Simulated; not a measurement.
# Ba12Ge12Mg12, r2SCAN: a self-consistent calculation at fixed positions

Program: an electronic-structure code (development build), plane waves with its own PAW datasets. The cell is a slab in vacuum. It was generated, and needn't be a real material.

## Input

Lengths are in Å, energies in eV and positions fractional. Keys for the starting density, mixing and convergence are left out.

```yaml
crystal:
  lattice:
    - [9.601004, 0.0, 0.0]
    - [-0.087405, 4.294469, 0.0]
    - [0.0, 0.0, 34.507089]
  atoms:
    - { symbol: Ba, position: [0.012396, 0.408857, 0.092141] }
    - { symbol: Ba, position: [0.025014, 0.947112, 0.197278] }
    - { symbol: Ba, position: [0.031595, 0.446682, 0.298724] }
    - { symbol: Ba, position: [0.037734, 0.044613, 0.415375] }
    - { symbol: Ba, position: [0.062483, 0.504056, 0.526844] }
    - { symbol: Ba, position: [0.054184, 0.022339, 0.626305] }
    - { symbol: Ba, position: [0.529777, 0.405188, 0.091114] }
    - { symbol: Ba, position: [0.495875, 0.914872, 0.195148] }
    - { symbol: Ba, position: [0.535493, 0.439771, 0.301346] }
    - { symbol: Ba, position: [0.54634, 0.040999, 0.409644] }
    - { symbol: Ba, position: [0.558582, 0.592134, 0.522248] }
    - { symbol: Ba, position: [0.570309, 0.045685, 0.623251] }
    - { symbol: Ge, position: [0.245854, 0.458601, 0.02136] }
    - { symbol: Ge, position: [0.287806, 0.904571, 0.124632] }
    - { symbol: Ge, position: [0.295412, 0.454187, 0.235745] }
    - { symbol: Ge, position: [0.302853, 0.974345, 0.34957] }
    - { symbol: Ge, position: [0.277081, 0.497997, 0.449589] }
    - { symbol: Ge, position: [0.291474, 0.078219, 0.556284] }
    - { symbol: Ge, position: [0.739302, 0.898042, 0.058217] }
    - { symbol: Ge, position: [0.760284, 0.396234, 0.158718] }
    - { symbol: Ge, position: [0.777789, 0.979401, 0.26916] }
    - { symbol: Ge, position: [0.787334, 0.497355, 0.379959] }
    - { symbol: Ge, position: [0.821368, 0.058326, 0.492531] }
    - { symbol: Ge, position: [0.789946, 0.507419, 0.590351] }
    - { symbol: Mg, position: [0.746318, 0.417322, 0.020403] }
    - { symbol: Mg, position: [0.732008, 0.946732, 0.124752] }
    - { symbol: Mg, position: [0.752344, 0.453383, 0.233074] }
    - { symbol: Mg, position: [0.783216, 0.975791, 0.341674] }
    - { symbol: Mg, position: [0.792289, 0.521205, 0.443447] }
    - { symbol: Mg, position: [0.811422, 0.097389, 0.553013] }
    - { symbol: Mg, position: [0.268218, 0.896856, 0.055621] }
    - { symbol: Mg, position: [0.241955, 0.413417, 0.16155] }
    - { symbol: Mg, position: [0.258631, 0.952616, 0.260767] }
    - { symbol: Mg, position: [0.283902, 0.539175, 0.374137] }
    - { symbol: Mg, position: [0.305641, 0.05048, 0.482804] }
    - { symbol: Mg, position: [0.312977, 0.523353, 0.587808] }
kpoints:
  mp_grid: { grid: [2, 4, 1], shift: [0.0, 0.5, 0.0] }
magnetization:
  spin_polarized: false
scf:
  occupations: { method: fermi_dirac }
  lower_state_search: "off"
hamiltonian:
  pseudopotentials: { kind: paw }
  xc: r2scan
basis:
  ecutwfc: 500
```

## Result

- Free energy: -146324.8301 eV per cell, -4064.5786 eV per atom (its zero depends on the PAW datasets)
- Energy extrapolated to zero smearing: -146324.5428 eV per cell
- Valence electrons: 408
- k-points at the start of the run: 4
- Spin: not polarised

Electrons near each atom are the smooth valence density's integral over a sphere (radii in Å: Ba 1.40, Ge 1.40, Mg 1.40). The spheres may overlap, only waves up to 11 Å⁻¹ are summed, and the values aren't ionic charges.

| Atom | Electrons |
|---|---|
| Ba 1 | 7.40 |
| Ba 2 | 7.43 |
| Ba 3 | 7.42 |
| Ba 4 | 7.41 |
| Ba 5 | 7.47 |
| Ba 6 | 7.35 |
| Ba 7 | 7.50 |
| Ba 8 | 7.47 |
| Ba 9 | 7.44 |
| Ba 10 | 7.45 |
| Ba 11 | 7.43 |
| Ba 12 | 7.39 |
| Ge 13 | 12.83 |
| Ge 14 | 13.19 |
| Ge 15 | 13.33 |
| Ge 16 | 13.23 |
| Ge 17 | 13.19 |
| Ge 18 | 13.30 |
| Ge 19 | 13.22 |
| Ge 20 | 13.20 |
| Ge 21 | 13.22 |
| Ge 22 | 13.31 |
| Ge 23 | 13.24 |
| Ge 24 | 13.16 |
| Mg 25 | 8.94 |
| Mg 26 | 9.44 |
| Mg 27 | 9.22 |
| Mg 28 | 9.23 |
| Mg 29 | 9.29 |
| Mg 30 | 9.71 |
| Mg 31 | 9.31 |
| Mg 32 | 9.23 |
| Mg 33 | 9.29 |
| Mg 34 | 9.55 |
| Mg 35 | 9.31 |
| Mg 36 | 9.30 |

Long-wave Fourier components of the smooth valence density, as the integral over the cell of the density times exp(-iG·r), in electrons:

| h k l | d, Å | Re | Im |
|---|---|---|---|
| 0 0 1 | 34.507 | -77.5 | -163 |
| 0 0 2 | 17.253 | 51.8 | -65.5 |
| 0 0 3 | 11.502 | -18.9 | -3.29 |
| 1 0 0 | 9.599 | -4.90 | 0.76 |
| 1 0 1 | 9.248 | -7.99 | 4.09 |
| 1 0 -1 | 9.248 | -5.63 | -7.79 |
| 0 0 4 | 8.627 | -10.8 | -50.7 |
| 1 0 2 | 8.388 | 6.12 | 1.94 |
| 1 0 -2 | 8.388 | 0.07 | -5.21 |
| 1 0 3 | 7.370 | -2.25 | 5.62 |
| 1 0 -3 | 7.370 | -1.69 | -0.31 |
| 0 0 5 | 6.901 | 22.8 | -10.1 |
| 1 0 4 | 6.416 | 12.3 | -4.19 |
| 1 0 -4 | 6.416 | -0.81 | -10.6 |

This state isn't known to be the ground state.
